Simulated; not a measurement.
# HfAs4O6Br, r2SCAN with spin-orbit coupling: a self-consistent calculation at fixed positions

Program: an electronic-structure code (development build), plane waves with its own PAW datasets. The cell is a known structure type with other elements put in, at an estimated volume. It was generated, and needn't be a real material.

## Input

Lengths are in Å, energies in eV and positions fractional. Keys for the starting density, mixing and convergence are left out.

```yaml
crystal:
  lattice:
    - [5.076943, 0.0, 0.0]
    - [-2.538471, 4.396766, 0.0]
    - [0.0, 0.0, 8.648283]
  atoms:
    - { symbol: Hf, position: [0.0, 0.0, 0.5] }
    - { symbol: As, position: [0.33333, 0.66667, 0.20796] }
    - { symbol: As, position: [0.66666, 0.33333, 0.20796] }
    - { symbol: As, position: [0.33333, 0.66667, 0.79204] }
    - { symbol: As, position: [0.66667, 0.33334, 0.79204] }
    - { symbol: O, position: [0.5, 0.0, 0.3171] }
    - { symbol: O, position: [0.5, 0.5, 0.3171] }
    - { symbol: O, position: [0.0, 0.5, 0.3171] }
    - { symbol: O, position: [0.0, 0.5, 0.6829] }
    - { symbol: O, position: [0.5, 0.5, 0.6829] }
    - { symbol: O, position: [0.5, 0.0, 0.6829] }
    - { symbol: Br, position: [0.0, 0.0, 0.0] }
kpoints:
  mp_grid: { grid: [4, 4, 2], shift: [0.0, 0.0, 0.0] }
magnetization:
  noncollinear: true
  spin_orbit: true
scf:
  occupations: { method: gaussian, width: 0.0105 }
hamiltonian:
  pseudopotentials: { kind: paw_fr }
  xc: r2scan
basis:
  ecutwfc: 500
```

## Result

- Free energy: -41346.7541 eV per cell, -3445.5628 eV per atom (its zero depends on the PAW datasets)
- Energy extrapolated to zero smearing: -41346.7535 eV per cell
- Valence electrons: 129
- k-points at the start of the run: 8
- Spin: spinor wavefunctions, with every site's spin moment under 0.01 μB

Electrons near each atom are the smooth valence density's integral over a sphere (radii in Å: Hf 1.40, As 1.40, O 0.95, Br 1.40). The spheres may overlap, only waves up to 11 Å⁻¹ are summed, and the values aren't ionic charges.

| Atom | Electrons |
|---|---|
| Hf 1 | 23.61 |
| As 2 | 15.59 |
| As 3 | 15.59 |
| As 4 | 15.59 |
| As 5 | 15.59 |
| O 6 | 5.91 |
| O 7 | 5.91 |
| O 8 | 5.91 |
| O 9 | 5.91 |
| O 10 | 5.91 |
| O 11 | 5.91 |
| Br 12 | 6.05 |

Long-wave Fourier components of the smooth valence density, as its integral over the cell times exp(-iG·r), in electrons:

| h k l | d, Å | Re | Im |
|---|---|---|---|
| 0 0 1 | 8.648 | -17.5 | 0.00 |
| 0 1 0 | 4.397 | -8.66 | 0.00 |
| 1 0 0 | 4.397 | -8.66 | 0.00 |
| 1 -1 0 | 4.397 | -8.66 | 0.00 |
| 0 0 2 | 4.324 | -36.1 | 0.00 |
| 0 1 1 | 3.919 | -17.8 | 0.00 |
| 0 1 -1 | 3.919 | -17.8 | 0.00 |
| 1 0 1 | 3.919 | -17.8 | 0.00 |
| 1 0 -1 | 3.919 | -17.8 | 0.00 |
| 1 -1 1 | 3.919 | -17.8 | 0.00 |
| 1 -1 -1 | 3.919 | -17.8 | 0.00 |
| 0 1 2 | 3.083 | 43.7 | 0.00 |
| 0 1 -2 | 3.083 | 43.7 | 0.00 |
| 1 0 2 | 3.083 | 43.7 | 0.00 |

A later search on this cell and these settings reached a lower state, so the state above isn't the ground state.
